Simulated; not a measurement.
# S12Ag2Pd2, r2SCAN: a self-consistent calculation at fixed positions

Program: an electronic-structure code (development build), plane waves with its own PAW datasets. The cell is a known structure type with other elements put in, at an estimated volume. It was generated, and needn't be a real material.

## Input

Lengths are in Å, energies in eV and positions fractional. Keys for the starting density, mixing and convergence are left out.

```yaml
crystal:
  lattice:
    - [2.840393, 5.138982, 0.0]
    - [-5.916014, 0.0, 0.0]
    - [-2.669049, -1.504185, 11.343117]
  atoms:
    - { symbol: S, position: [0.3599, 0.9432, 0.1337] }
    - { symbol: S, position: [0.6401, 0.0568, 0.8663] }
    - { symbol: S, position: [0.0299, 0.4812, 0.364] }
    - { symbol: S, position: [0.9701, 0.5188, 0.636] }
    - { symbol: Ag, position: [0.5, 0.5, 0.5] }
    - { symbol: S, position: [0.7533, 0.8751, 0.3644] }
    - { symbol: S, position: [0.2467, 0.1249, 0.6356] }
    - { symbol: Ag, position: [0.0, 0.0, 0.0] }
    - { symbol: S, position: [0.427, 0.178, 0.3679] }
    - { symbol: S, position: [0.573, 0.822, 0.6321] }
    - { symbol: S, position: [0.9785, 0.2632, 0.1323] }
    - { symbol: S, position: [0.0215, 0.7368, 0.8677] }
    - { symbol: S, position: [0.6546, 0.5465, 0.1375] }
    - { symbol: S, position: [0.3454, 0.4535, 0.8625] }
    - { symbol: Pd, position: [0.70029, 0.21634, 0.25005] }
    - { symbol: Pd, position: [0.29971, 0.78366, 0.74995] }
kpoints:
  mp_grid: { grid: [4, 4, 2], shift: [0.0, 0.5, 0.5] }
magnetization:
  spin_polarized: false
scf:
  occupations: { method: fermi_dirac }
  lower_state_search: "off"
hamiltonian:
  pseudopotentials: { kind: paw }
  xc: r2scan
basis:
  ecutwfc: 500
```

## Result

- Free energy: -40037.3353 eV per cell, -2502.3335 eV per atom (its zero depends on the PAW datasets)
- Energy extrapolated to zero smearing: -40037.0668 eV per cell
- Valence electrons: 146
- k-points at the start of the run: 16
- Spin: not polarised

Electrons near each atom are the smooth valence density's integral over a sphere (radii in Å: S 1.32, Ag 1.40, Pd 1.40). The spheres may overlap, only waves up to 11 Å⁻¹ are summed, and the values aren't ionic charges.

| Atom | Electrons |
|---|---|
| S 1 | 5.14 |
| S 2 | 5.14 |
| S 3 | 5.10 |
| S 4 | 5.10 |
| Ag 5 | 18.06 |
| S 6 | 5.15 |
| S 7 | 5.15 |
| Ag 8 | 18.07 |
| S 9 | 5.12 |
| S 10 | 5.12 |
| S 11 | 5.15 |
| S 12 | 5.15 |
| S 13 | 5.10 |
| S 14 | 5.10 |
| Pd 15 | 18.16 |
| Pd 16 | 18.16 |

Long-wave Fourier components of the smooth valence density, as its integral over the cell times exp(-iG·r), in electrons:

| h k l | d, Å | Re | Im |
|---|---|---|---|
| 0 0 2 | 5.672 | -4.72 | 0.00 |
| 0 1 0 | 5.127 | 6.80 | 0.00 |
| 1 0 0 | 5.094 | -10.1 | 0.00 |
| 1 -1 -1 | 4.998 | 3.36 | 0.00 |
| 0 1 1 | 4.939 | -2.81 | 0.00 |
| 1 -1 0 | 4.901 | -2.37 | 0.00 |
| 1 0 -1 | 4.894 | -1.77 | 0.00 |
| 0 1 -1 | 4.443 | 61.3 | 0.00 |
| 1 0 1 | 4.434 | 60.1 | 0.00 |
| 1 -1 -2 | 4.305 | 59.8 | 0.00 |
| 1 -1 1 | 4.124 | -4.28 | 0.00 |
| 0 1 2 | 4.100 | -5.74 | 0.00 |
| 1 0 -2 | 4.065 | 10.0 | 0.00 |
| 0 0 3 | 3.781 | 0.05 | 0.00 |

This state isn't known to be the ground state.
